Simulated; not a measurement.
# Se2Si4, B3LYP: a self-consistent calculation at fixed positions

Program: an electronic-structure code (development build), plane waves with its own PAW datasets. The cell is a known structure type with other elements put in, at an estimated volume. It was generated, and needn't be a real material.

## Input

Lengths are in Å, energies in eV and positions fractional. Keys for the starting density, mixing and convergence are left out.

```yaml
crystal:
  lattice:
    - [0.0, 4.992089, 0.0]
    - [0.0, -2.496044, 4.606097]
    - [4.340169, 2.496044, 0.0]
  atoms:
    - { symbol: Se, position: [0.0, 0.0, 0.0] }
    - { symbol: Se, position: [0.25, 0.5, 0.5] }
    - { symbol: Si, position: [0.67, 0.0, 0.66] }
    - { symbol: Si, position: [0.33, 0.0, 0.34] }
    - { symbol: Si, position: [0.58, 0.5, 0.84] }
    - { symbol: Si, position: [0.92, 0.5, 0.16] }
kpoints:
  mp_grid: { grid: [3, 2, 3], shift: [0, 0, 0] }
magnetization:
  spin_polarized: false
scf:
  occupations: { method: methfessel_paxton, width: 0.0448 }
hamiltonian:
  pseudopotentials: { kind: paw }
  xc: b3lyp
basis:
  ecutwfc: 420
```

## Result

The hybrid ran on the mesh above. Its free energy and density were then corrected to a 5×4×4 mesh, by adding the change that a BLYP run showed between the two meshes.

- Free energy: -13511.9498 eV per cell, -2251.9916 eV per atom (its zero depends on the PAW datasets)
- Valence electrons: 48
- k-points at the start of the run: 8
- Spin: not polarised

Electrons near each atom are the smooth valence density's integral over a sphere (radii in Å: Se 1.40, Si 1.40). The spheres may overlap, only waves up to 11 Å⁻¹ are summed, and the values aren't ionic charges.

| Atom | Electrons |
|---|---|
| Se 1 | 15.16 |
| Se 2 | 15.16 |
| Si 3 | 3.07 |
| Si 4 | 3.08 |
| Si 5 | 3.07 |
| Si 6 | 3.08 |

Long-wave Fourier components of the smooth valence density, as its integral over the cell times exp(-iG·r), in electrons:

| h k l | d, Å | Re | Im |
|---|---|---|---|
| 1 0 1 | 3.917 | 10.8 | 10.8 |
| 1 0 0 | 3.917 | 10.8 | -10.8 |
| 1 -1 0 | 3.917 | 10.8 | 10.8 |
| 1 -1 1 | 3.917 | 10.8 | -10.8 |
| 0 1 1 | 3.159 | 20.0 | 0.00 |
| 0 1 -1 | 3.159 | 20.0 | 0.00 |
| 1 1 0 | 2.504 | 9.15 | 9.15 |
| 1 1 1 | 2.504 | 9.15 | -9.15 |
| 1 -2 0 | 2.504 | 9.15 | -9.15 |
| 1 -2 1 | 2.504 | 9.15 | 9.15 |
| 1 0 2 | 2.416 | 10.1 | -10.1 |
| 1 0 -1 | 2.416 | 10.1 | 10.1 |
| 1 -1 2 | 2.416 | 10.1 | 10.1 |
| 1 -1 -1 | 2.416 | 10.1 | -10.1 |

This state isn't known to be the ground state.
